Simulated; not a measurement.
# Ti2As2Te2, PBE: a self-consistent calculation at fixed positions

Program: an electronic-structure code (development build), plane waves with its own PAW datasets. The cell is strained, with displaced atoms. It was generated, and needn't be a real material.

## Input

Lengths are in Å, energies in eV and positions fractional. Keys for the starting density, mixing and convergence are left out.

```yaml
crystal:
  lattice:
    - [0.033397, 5.158219, -0.137261]
    - [3.770335, 0.022733, -0.02191]
    - [1.941093, 2.757754, -6.658453]
  atoms:
    - { symbol: Ti, position: [0.115419, 0.614899, 0.762596] }
    - { symbol: Ti, position: [0.857108, 0.386383, 0.249319] }
    - { symbol: As, position: [0.255107, 0.993221, 0.003412] }
    - { symbol: As, position: [0.739964, 0.080853, 0.999079] }
    - { symbol: Te, position: [0.325595, 0.249402, 0.431043] }
    - { symbol: Te, position: [0.678905, 0.713381, 0.611593] }
kpoints:
  mp_grid: { grid: [4, 5, 3], shift: [0.0, 0.5, 0.0] }
magnetization:
  spin_polarized: false
scf:
  occupations: { method: cold, width: 0.0535 }
  lower_state_search: "off"
hamiltonian:
  pseudopotentials: { kind: paw }
  xc: pbe
basis:
  ecutwfc: 420
```

## Result

- Free energy: -28674.3863 eV per cell, -4779.0644 eV per atom (its zero depends on the PAW datasets)
- Energy extrapolated to zero smearing: -28674.3867 eV per cell
- Valence electrons: 86
- k-points at the start of the run: 31
- Spin: not polarised

Electrons near each atom are the smooth valence density's integral over a sphere (radii in Å: Ti 1.40, As 1.40, Te 1.40). The spheres may overlap, only waves up to 11 Å⁻¹ are summed, and the values aren't ionic charges.

| Atom | Electrons |
|---|---|
| Ti 1 | 10.91 |
| Ti 2 | 10.81 |
| As 3 | 14.07 |
| As 4 | 14.13 |
| Te 5 | 14.23 |
| Te 6 | 14.17 |

Long-wave Fourier components of the smooth valence density, as its integral over the cell times exp(-iG·r), in electrons:

| h k l | d, Å | Re | Im |
|---|---|---|---|
| 0 0 1 | 6.572 | 4.59 | 2.92 |
| 1 0 1 | 4.884 | 10.3 | 1.12 |
| 1 0 0 | 4.715 | 0.73 | 1.25 |
| 0 1 1 | 3.635 | 0.03 | -4.56 |
| 0 1 0 | 3.613 | 5.99 | -5.22 |
| 1 0 2 | 3.427 | 0.91 | -3.72 |
| 0 0 2 | 3.286 | 14.0 | -1.43 |
| 1 0 -1 | 3.255 | 5.70 | 0.68 |
| 1 1 1 | 3.060 | 8.60 | -2.29 |
| 1 -1 0 | 3.025 | -3.10 | -5.19 |
| 0 1 2 | 2.874 | 43.2 | -7.75 |
| 0 1 -1 | 2.842 | 37.6 | -1.03 |
| 1 1 2 | 2.818 | -11.7 | 1.54 |
| 1 -1 1 | 2.771 | -24.4 | 2.90 |

This state isn't known to be the ground state.
